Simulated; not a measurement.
# NiSb, PBE +U: a self-consistent calculation at fixed positions

Program: an electronic-structure code (development build), plane waves with its own PAW datasets. The cell is a known structure type with other elements put in, at an estimated volume. It was generated, and needn't be a real material.

## Input

Lengths are in Å, energies in eV and positions fractional. Keys for the starting density, mixing and convergence are left out.

```yaml
crystal:
  lattice:
    - [0.0, 2.71913189, 2.71913189]
    - [2.71913189, 0.0, 2.71913189]
    - [2.71913189, 2.71913189, 0.0]
  atoms:
    - { symbol: Ni, position: [0.0, 0.0, 0.0], spin: 2.87 }
    - { symbol: Sb, position: [0.5, 0.5, 0.5], spin: 0.6 }
kpoints:
  mp_grid: { grid: [6, 6, 6], shift: [0.0, 0.0, 0.0] }
magnetization:
  spin_polarized: true
scf:
  occupations: { method: fermi_dirac, width: 0.015 }
hamiltonian:
  pseudopotentials: { kind: paw }
  xc: pbe
  hubbard:
    projectors: all-electron-ortho-atomic
    sites: [{ species: Ni, l: d, u_eff: 6.53 }]
basis:
  ecutwfc: 420
```

## Result

- Free energy: -12321.6403 eV per cell, -6160.8202 eV per atom (its zero depends on the PAW datasets)
- Valence electrons: 33
- Spin: collinear
- Total spin moment of the cell: about 0.7 μB

Electrons near each atom are the smooth valence density's integral over a sphere (radii in Å: Ni 1.38, Sb 1.40). The spheres may overlap, only waves up to 11 Å⁻¹ are summed, and the values aren't ionic charges. The spin moments are the program's own, from other spheres that don't overlap.

| Atom | Electrons | Spin moment, μB |
|---|---|---|
| Ni 1 | 17.47 | 0.86 |
| Sb 2 | 13.13 | -0.09 |

Eigenvalues of the Hubbard occupation matrices (spin up; spin down):

- Ni 1 3d: 0.93 0.96 0.98 0.99 0.99; 0.12 0.91 0.98 0.98 0.98

Long-wave Fourier components of the smooth valence density, as its integral over the cell times exp(-iG·r), in electrons:

| h k l | d, Å | Re | Im |
|---|---|---|---|
| 0 0 1 | 3.140 | 4.74 | 0.00 |
| 0 1 0 | 3.140 | 4.74 | 0.00 |
| 1 0 0 | 3.140 | 4.74 | 0.00 |
| 1 1 1 | 3.140 | 4.74 | 0.00 |
| 0 1 1 | 2.719 | 21.1 | 0.00 |
| 1 0 1 | 2.719 | 21.0 | 0.00 |
| 1 1 0 | 2.719 | 21.0 | 0.00 |
| 0 1 -1 | 1.923 | 15.7 | 0.00 |
| 1 0 -1 | 1.923 | 15.8 | 0.00 |
| 1 1 2 | 1.923 | 15.8 | 0.00 |
| 1 2 1 | 1.923 | 15.8 | 0.00 |
| 1 -1 0 | 1.923 | 15.8 | 0.00 |
| 2 1 1 | 1.923 | 15.7 | 0.00 |
| 0 1 2 | 1.640 | 4.34 | 0.00 |

This state isn't known to be the ground state.
